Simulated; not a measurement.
# YH2, PBE: a self-consistent calculation at fixed positions

Program: an electronic-structure code (development build), plane waves with its own PAW datasets. The cell matches entry 9009050 of the Crystallography Open Database, at 0.994 times its volume per atom.

## Input

Lengths are in Å, energies in eV and positions fractional. Keys for the starting density, mixing and convergence are left out.

```yaml
crystal:
  lattice:
    - [0.0, 2.594443, 2.594443]
    - [2.594443, 0.0, 2.594443]
    - [2.594443, 2.594443, 0.0]
  atoms:
    - { symbol: "Y", position: [0.0, 0.0, 0.0] }
    - { symbol: H, position: [0.25, 0.25, 0.25] }
    - { symbol: H, position: [0.75, 0.75, 0.75] }
kpoints:
  mp_grid: { grid: [6, 6, 6], shift: [0.0, 0.0, 0.0] }
magnetization:
  spin_polarized: false
scf:
  occupations: { method: gaussian, width: 0.0189 }
  lower_state_search: "off"
hamiltonian:
  pseudopotentials: { kind: paw }
  xc: pbe
basis:
  ecutwfc: 420
```

## Result

- Free energy: -3882.5505 eV per cell, -1294.1835 eV per atom (its zero depends on the PAW datasets)
- Energy extrapolated to zero smearing: -3882.5502 eV per cell
- Valence electrons: 13
- k-points at the start of the run: 16
- Spin: not polarised

Electrons near each atom are the smooth valence density's integral over a sphere (radii in Å: Y 1.40, H 0.66). The spheres may overlap, only waves up to 11 Å⁻¹ are summed, and the values aren't ionic charges.

| Atom | Electrons |
|---|---|
| Y 1 | 8.91 |
| H 2 | 0.69 |
| H 3 | 0.69 |

Long-wave Fourier components of the smooth valence density, as its integral over the cell times exp(-iG·r), in electrons:

| h k l | d, Å | Re | Im |
|---|---|---|---|
| 0 0 1 | 2.996 | 5.20 | 0.00 |
| 0 1 0 | 2.996 | 5.20 | 0.00 |
| 1 0 0 | 2.996 | 5.20 | 0.00 |
| 1 1 1 | 2.996 | 5.20 | 0.00 |
| 0 1 1 | 2.594 | 3.08 | 0.00 |
| 1 0 1 | 2.594 | 3.08 | 0.00 |
| 1 1 0 | 2.594 | 3.08 | 0.00 |
| 1 2 1 | 1.835 | 3.22 | 0.00 |
| 2 1 1 | 1.835 | 3.22 | 0.00 |
| 0 1 -1 | 1.835 | 3.22 | 0.00 |
| 1 0 -1 | 1.835 | 3.22 | 0.00 |
| 1 1 2 | 1.835 | 3.22 | 0.00 |
| 1 -1 0 | 1.835 | 3.22 | 0.00 |
| 1 2 2 | 1.565 | 1.47 | 0.00 |

This state isn't known to be the ground state.
